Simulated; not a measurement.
# I6Cs2Pt, PBE: a self-consistent calculation at fixed positions

Program: an electronic-structure code (development build), plane waves with its own PAW datasets. The cell matches entry 1530777 of the Crystallography Open Database, at 1.045 times its volume per atom.

## Input

Lengths are in Å, energies in eV and positions fractional. Keys for the starting density, mixing and convergence are left out.

```yaml
crystal:
  lattice:
    - [0.0, 5.76472, 5.76472]
    - [5.76472, 0.0, 5.76472]
    - [5.76472, 5.76472, 0.0]
  atoms:
    - { symbol: I, position: [0.7647, 0.2353, 0.2353] }
    - { symbol: I, position: [0.2353, 0.7647, 0.2353] }
    - { symbol: I, position: [0.2353, 0.7647, 0.7647] }
    - { symbol: I, position: [0.7647, 0.2353, 0.7647] }
    - { symbol: I, position: [0.2353, 0.2353, 0.7647] }
    - { symbol: I, position: [0.7647, 0.7647, 0.2353] }
    - { symbol: Cs, position: [0.25, 0.25, 0.25] }
    - { symbol: Cs, position: [0.75, 0.75, 0.75] }
    - { symbol: Pt, position: [0.0, 0.0, 0.0] }
kpoints:
  mp_grid: { grid: [3, 3, 3], shift: [0.0, 0.0, 0.0] }
magnetization:
  spin_polarized: false
scf:
  occupations: { method: fermi_dirac }
  lower_state_search: "off"
hamiltonian:
  pseudopotentials: { kind: paw }
  xc: pbe
basis:
  ecutwfc: 420
```

## Result

- Free energy: -68949.4575 eV per cell, -7661.0508 eV per atom (its zero depends on the PAW datasets)
- Energy extrapolated to zero smearing: -68949.4498 eV per cell
- Valence electrons: 138
- k-points at the start of the run: 4
- Spin: not polarised

Electrons near each atom are the smooth valence density's integral over a sphere (radii in Å: I 1.40, Cs 1.40, Pt 1.40). The spheres may overlap, only waves up to 11 Å⁻¹ are summed, and the values aren't ionic charges.

| Atom | Electrons |
|---|---|
| I 1 | 15.08 |
| I 2 | 15.08 |
| I 3 | 15.08 |
| I 4 | 15.08 |
| I 5 | 15.08 |
| I 6 | 15.08 |
| Cs 7 | 6.69 |
| Cs 8 | 6.69 |
| Pt 9 | 16.90 |

Long-wave Fourier components of the smooth valence density, as its integral over the cell times exp(-iG·r), in electrons:

| h k l | d, Å | Re | Im |
|---|---|---|---|
| 0 0 1 | 6.657 | 24.4 | 0.00 |
| 0 1 0 | 6.657 | 24.4 | 0.00 |
| 1 0 0 | 6.657 | 24.4 | 0.00 |
| 1 1 1 | 6.657 | 24.4 | 0.00 |
| 0 1 1 | 5.765 | 32.0 | 0.00 |
| 1 0 1 | 5.765 | 32.0 | 0.00 |
| 1 1 0 | 5.765 | 32.0 | 0.00 |
| 0 1 -1 | 4.076 | -1.55 | 0.00 |
| 1 0 -1 | 4.076 | -1.55 | 0.00 |
| 1 1 2 | 4.076 | -1.55 | 0.00 |
| 1 2 1 | 4.076 | -1.55 | 0.00 |
| 1 -1 0 | 4.076 | -1.55 | 0.00 |
| 2 1 1 | 4.076 | -1.55 | 0.00 |
| 0 1 2 | 3.476 | 10.1 | 0.00 |

This state isn't known to be the ground state.
